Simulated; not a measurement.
# KZn4As3, r2SCAN: a self-consistent calculation at fixed positions

Program: an electronic-structure code (development build), plane waves with its own PAW datasets. The cell is a known structure type with other elements put in, then strained and with its atoms displaced. It was generated, and needn't be a real material.

## Input

Lengths are in Å, energies in eV and positions fractional. Keys for the starting density, mixing and convergence are left out.

```yaml
crystal:
  lattice:
    - [4.146754, 0.014261, 0.115119]
    - [0.014261, 4.111916, 0.12492]
    - [0.291206, 0.316, 10.51539]
  atoms:
    - { symbol: K, position: [0.005397, 0.979885, 0.495816] }
    - { symbol: Zn, position: [0.980329, 0.492949, 0.152849] }
    - { symbol: Zn, position: [0.49911, 0.020852, 0.150491] }
    - { symbol: Zn, position: [0.996976, 0.488037, 0.834877] }
    - { symbol: Zn, position: [0.503245, 0.992086, 0.837414] }
    - { symbol: As, position: [0.489015, 0.512591, 0.281412] }
    - { symbol: As, position: [0.518661, 0.499465, 0.710453] }
    - { symbol: As, position: [0.024193, 0.992097, 0.995728] }
kpoints:
  mp_grid: { grid: [4, 5, 2], shift: [0.0, 0.5, 0.0] }
magnetization:
  spin_polarized: false
scf:
  occupations: { method: fermi_dirac, width: 0.0284 }
  lower_state_search: "off"
hamiltonian:
  pseudopotentials: { kind: paw }
  xc: r2scan
basis:
  ecutwfc: 500
```

## Result

- Free energy: -29441.7304 eV per cell, -3680.2163 eV per atom (its zero depends on the PAW datasets)
- Energy extrapolated to zero smearing: -29441.7304 eV per cell
- Valence electrons: 102
- k-points at the start of the run: 22
- Spin: not polarised

Electrons near each atom are the smooth valence density's integral over a sphere (radii in Å: K 1.40, Zn 1.40, As 1.40). The spheres may overlap, only waves up to 11 Å⁻¹ are summed, and the values aren't ionic charges.

| Atom | Electrons |
|---|---|
| K 1 | 7.79 |
| Zn 2 | 11.31 |
| Zn 3 | 11.30 |
| Zn 4 | 11.30 |
| Zn 5 | 11.32 |
| As 6 | 14.24 |
| As 7 | 14.27 |
| As 8 | 14.30 |

Long-wave Fourier components of the smooth valence density, as its integral over the cell times exp(-iG·r), in electrons:

| h k l | d, Å | Re | Im |
|---|---|---|---|
| 0 0 1 | 10.489 | 25.0 | 0.96 |
| 0 0 2 | 5.245 | -20.2 | -1.41 |
| 1 0 0 | 4.142 | -5.97 | 0.08 |
| 0 1 0 | 4.106 | -5.94 | 0.35 |
| 1 0 1 | 3.927 | 8.91 | -0.55 |
| 0 1 1 | 3.904 | 10.9 | -1.12 |
| 1 0 -1 | 3.782 | 11.7 | -1.30 |
| 0 1 -1 | 3.748 | 11.1 | -1.74 |
| 0 0 3 | 3.496 | -16.4 | -2.60 |
| 1 0 2 | 3.341 | 36.8 | -0.92 |
| 0 1 2 | 3.332 | 34.5 | 3.10 |
| 1 0 -2 | 3.167 | 32.2 | -4.48 |
| 0 1 -2 | 3.143 | 36.4 | -0.87 |
| 1 1 0 | 2.922 | 1.62 | -3.19 |

This state isn't known to be the ground state.
